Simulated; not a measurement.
# RbF3V, PBE: a self-consistent calculation at fixed positions

Program: an electronic-structure code (development build), plane waves with its own PAW datasets. The cell is strained, with displaced atoms. It was generated, and needn't be a real material.

## Input

Lengths are in Å, energies in eV and positions fractional. Keys for the starting density, mixing and convergence are left out.

```yaml
crystal:
  lattice:
    - [4.212657, -0.022444, 0.012659]
    - [-0.022444, 4.082986, -0.056954]
    - [0.012659, -0.056954, 4.146227]
  atoms:
    - { symbol: Rb, position: [0.946926, 0.990729, 0.005575] }
    - { symbol: F, position: [0.527586, 0.467929, 0.954848] }
    - { symbol: F, position: [0.956153, 0.482848, 0.542161] }
    - { symbol: F, position: [0.513589, 0.991479, 0.484931] }
    - { symbol: V, position: [0.501669, 0.459976, 0.509366] }
kpoints:
  mp_grid: { grid: [4, 5, 4], shift: [0.0, 0.0, 0.0] }
magnetization:
  spin_polarized: true
scf:
  occupations: { method: tetrahedron }
hamiltonian:
  pseudopotentials: { kind: paw }
  xc: pbe
basis:
  ecutwfc: 420
```

## Result

- Free energy: -8608.7435 eV per cell, -1721.7487 eV per atom (its zero depends on the PAW datasets)
- Valence electrons: 43
- k-points at the start of the run: 42
- Spin: collinear
- Total spin moment of the cell: about 3.0 μB

Electrons near each atom are the smooth valence density's integral over a sphere (radii in Å: Rb 1.40, F 0.96, V 1.40). The spheres may overlap, only waves up to 11 Å⁻¹ are summed, and the values aren't ionic charges. The spin moments are the program's own, from other spheres that don't overlap.

| Atom | Electrons | Spin moment, μB |
|---|---|---|
| Rb 1 | 7.51 | 0.01 |
| F 2 | 6.78 | 0.04 |
| F 3 | 6.75 | 0.03 |
| F 4 | 6.76 | 0.04 |
| V 5 | 12.75 | 1.98 |

Long-wave Fourier components of the smooth valence density, as its integral over the cell times exp(-iG·r), in electrons:

| h k l | d, Å | Re | Im |
|---|---|---|---|
| 1 0 0 | 4.212 | -10.9 | 5.36 |
| 0 0 1 | 4.145 | -10.4 | 3.18 |
| 0 1 0 | 4.082 | -9.97 | -3.72 |
| 1 0 1 | 2.963 | 6.81 | 0.00 |
| 0 1 -1 | 2.949 | 6.16 | 5.61 |
| 1 -1 0 | 2.947 | 6.24 | -3.22 |
| 1 0 -1 | 2.946 | 7.89 | 0.49 |
| 1 1 0 | 2.916 | 6.70 | 1.80 |
| 0 1 1 | 2.869 | 7.17 | -2.50 |
| 1 -1 1 | 2.430 | 10.5 | 1.89 |
| 1 1 -1 | 2.403 | 9.00 | 0.16 |
| 1 -1 -1 | 2.375 | 8.44 | 0.29 |
| 1 1 1 | 2.367 | 9.59 | 2.02 |
| 2 0 0 | 2.106 | 19.6 | 1.28 |

This state isn't known to be the ground state.
